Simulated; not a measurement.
# SnSe3SCu2Hg, PBEsol: a self-consistent calculation at fixed positions

Program: an electronic-structure code (development build), plane waves with its own PAW datasets. The cell is a crystal's, with a point defect. It was generated, and needn't be a real material.

## Input

Lengths are in Å, energies in eV and positions fractional. Keys for the starting density, mixing and convergence are left out.

```yaml
crystal:
  lattice:
    - [0.114702, 5.978564, -0.049349]
    - [5.736719, 0.114702, -0.080572]
    - [3.004626, 3.094968, -5.81586]
  atoms:
    - { symbol: Sn, position: [0.507127, 0.500732, 0.999971] }
    - { symbol: Se, position: [0.414803, 0.3788, 0.7145] }
    - { symbol: S, position: [0.60812, 0.106094, 0.284432] }
    - { symbol: Se, position: [0.886423, 0.870086, 0.734608] }
    - { symbol: Se, position: [0.105866, 0.591953, 0.306244] }
    - { symbol: Cu, position: [0.762923, 0.255329, 0.484801], spin: 1, spin_axis: [0.14645, 0.13684, 0.97971] }
    - { symbol: Cu, position: [0.241094, 0.744561, 0.485382], spin: 1, spin_axis: [0.21451, 0.24968, 0.94427] }
    - { symbol: Hg, position: [0.992086, 0.004235, 0.999397] }
kpoints:
  mp_grid: { grid: [4, 4, 3], shift: [0.0, 0.0, 0.0] }
magnetization:
  noncollinear: true
  spin_orbit: false
scf:
  occupations: { method: fermi_dirac }
hamiltonian:
  pseudopotentials: { kind: paw }
  xc: pbesol
basis:
  ecutwfc: 420
```

## Result

- Free energy: -49954.5228 eV per cell, -6244.3154 eV per atom (its zero depends on the PAW datasets)
- Energy extrapolated to zero smearing: -49954.5062 eV per cell
- Valence electrons: 126
- k-points at the start of the run: 26
- Spin: spinor wavefunctions, with every site's spin moment under 0.01 μB

Electrons near each atom are the smooth valence density's integral over a sphere (radii in Å: Sn 1.40, Se 1.40, S 1.32, Cu 1.40, Hg 1.40). The spheres may overlap, only waves up to 11 Å⁻¹ are summed, and the values aren't ionic charges.

| Atom | Electrons |
|---|---|
| Sn 1 | 12.19 |
| Se 2 | 15.02 |
| S 3 | 5.25 |
| Se 4 | 15.09 |
| Se 5 | 15.12 |
| Cu 6 | 18.61 |
| Cu 7 | 18.59 |
| Hg 8 | 18.57 |

Long-wave Fourier components of the smooth valence density, as its integral over the cell times exp(-iG·r), in electrons:

| h k l | d, Å | Re | Im |
|---|---|---|---|
| 0 0 1 | 5.749 | -16.3 | 6.77 |
| 1 0 1 | 5.336 | -5.44 | -3.71 |
| 1 0 0 | 5.267 | 13.9 | -2.38 |
| 0 1 1 | 5.187 | 14.9 | 5.93 |
| 0 1 0 | 5.075 | -4.10 | 4.86 |
| 1 1 1 | 4.219 | -15.9 | -3.11 |
| 1 -1 0 | 4.058 | 1.16 | -1.82 |
| 1 1 2 | 3.453 | 51.8 | -32.1 |
| 1 1 0 | 3.352 | 51.9 | 36.3 |
| 1 -1 -1 | 3.329 | 48.8 | -38.5 |
| 1 -1 1 | 3.302 | 58.0 | 39.5 |
| 1 0 2 | 3.249 | 4.99 | 10.5 |
| 0 1 2 | 3.227 | 3.65 | -7.70 |
| 1 0 -1 | 3.203 | 7.82 | 10.9 |

This state isn't known to be the ground state.
